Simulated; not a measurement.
# Br2Rb2F8, PBE with spin-orbit coupling: a self-consistent calculation at fixed positions

Program: an electronic-structure code (development build), plane waves with its own PAW datasets. The cell is strained, with displaced atoms. It was generated, and needn't be a real material.

## Input

Lengths are in Å, energies in eV and positions fractional. Keys for the starting density, mixing and convergence are left out.

```yaml
crystal:
  lattice:
    - [0.142858, 6.276945, -0.066286]
    - [6.389597, 0.142858, 0.126461]
    - [3.151133, 3.27023, -6.047415]
  atoms:
    - { symbol: Br, position: [0.504633, 0.994437, 0.997641] }
    - { symbol: Br, position: [0.997671, 0.501327, 0.996353] }
    - { symbol: Rb, position: [0.253619, 0.245258, 0.495164] }
    - { symbol: Rb, position: [0.747127, 0.752545, 0.499904] }
    - { symbol: F, position: [0.773551, 0.264881, 0.762319] }
    - { symbol: F, position: [0.273106, 0.469217, 0.763499] }
    - { symbol: F, position: [0.457947, 0.964357, 0.772695] }
    - { symbol: F, position: [0.963746, 0.761588, 0.773945] }
    - { symbol: F, position: [0.734786, 0.536934, 0.232602] }
    - { symbol: F, position: [0.234458, 0.727367, 0.230703] }
    - { symbol: F, position: [0.035603, 0.233227, 0.230944] }
    - { symbol: F, position: [0.531115, 0.038456, 0.234222] }
kpoints:
  mp_grid: { grid: [3, 3, 3], shift: [0.0, 0.0, 0.0] }
magnetization:
  noncollinear: true
  spin_orbit: true
scf:
  occupations: { method: fermi_dirac }
hamiltonian:
  pseudopotentials: { kind: paw_fr }
  xc: pbe
basis:
  ecutwfc: 420
```

## Result

- Free energy: -18567.4528 eV per cell, -1547.2877 eV per atom (its zero depends on the PAW datasets)
- Energy extrapolated to zero smearing: -18567.4528 eV per cell
- Valence electrons: 88
- k-points at the start of the run: 14
- Spin: spinor wavefunctions, with every site's spin moment under 0.01 μB

Electrons near each atom are the smooth valence density's integral over a sphere (radii in Å: Br 1.40, Rb 1.40, F 0.96). The spheres may overlap, only waves up to 11 Å⁻¹ are summed, and the values aren't ionic charges.

| Atom | Electrons |
|---|---|
| Br 1 | 6.17 |
| Br 2 | 6.48 |
| Rb 3 | 7.45 |
| Rb 4 | 7.45 |
| F 5 | 6.62 |
| F 6 | 6.66 |
| F 7 | 6.64 |
| F 8 | 6.66 |
| F 9 | 6.67 |
| F 10 | 6.62 |
| F 11 | 6.63 |
| F 12 | 6.63 |

Long-wave Fourier components of the smooth valence density, as its integral over the cell times exp(-iG·r), in electrons:

| h k l | d, Å | Re | Im |
|---|---|---|---|
| 0 0 1 | 6.073 | 2.38 | -0.09 |
| 0 1 0 | 5.743 | -0.14 | 0.28 |
| 1 0 1 | 5.622 | 0.32 | 0.15 |
| 0 1 1 | 5.559 | -0.48 | 0.74 |
| 1 0 0 | 5.523 | -0.19 | -0.22 |
| 1 1 1 | 4.579 | -13.3 | 0.54 |
| 1 -1 0 | 4.374 | -13.5 | 0.09 |
| 1 1 0 | 3.678 | -19.1 | -0.36 |
| 1 1 2 | 3.634 | -19.1 | -1.25 |
| 1 -1 1 | 3.623 | -18.9 | -0.47 |
| 0 1 -1 | 3.481 | 0.39 | 0.69 |
| 1 -1 -1 | 3.480 | -18.0 | 0.25 |
| 1 0 2 | 3.436 | 0.01 | 0.35 |
| 1 0 -1 | 3.368 | 0.49 | -0.16 |

This state isn't known to be the ground state.
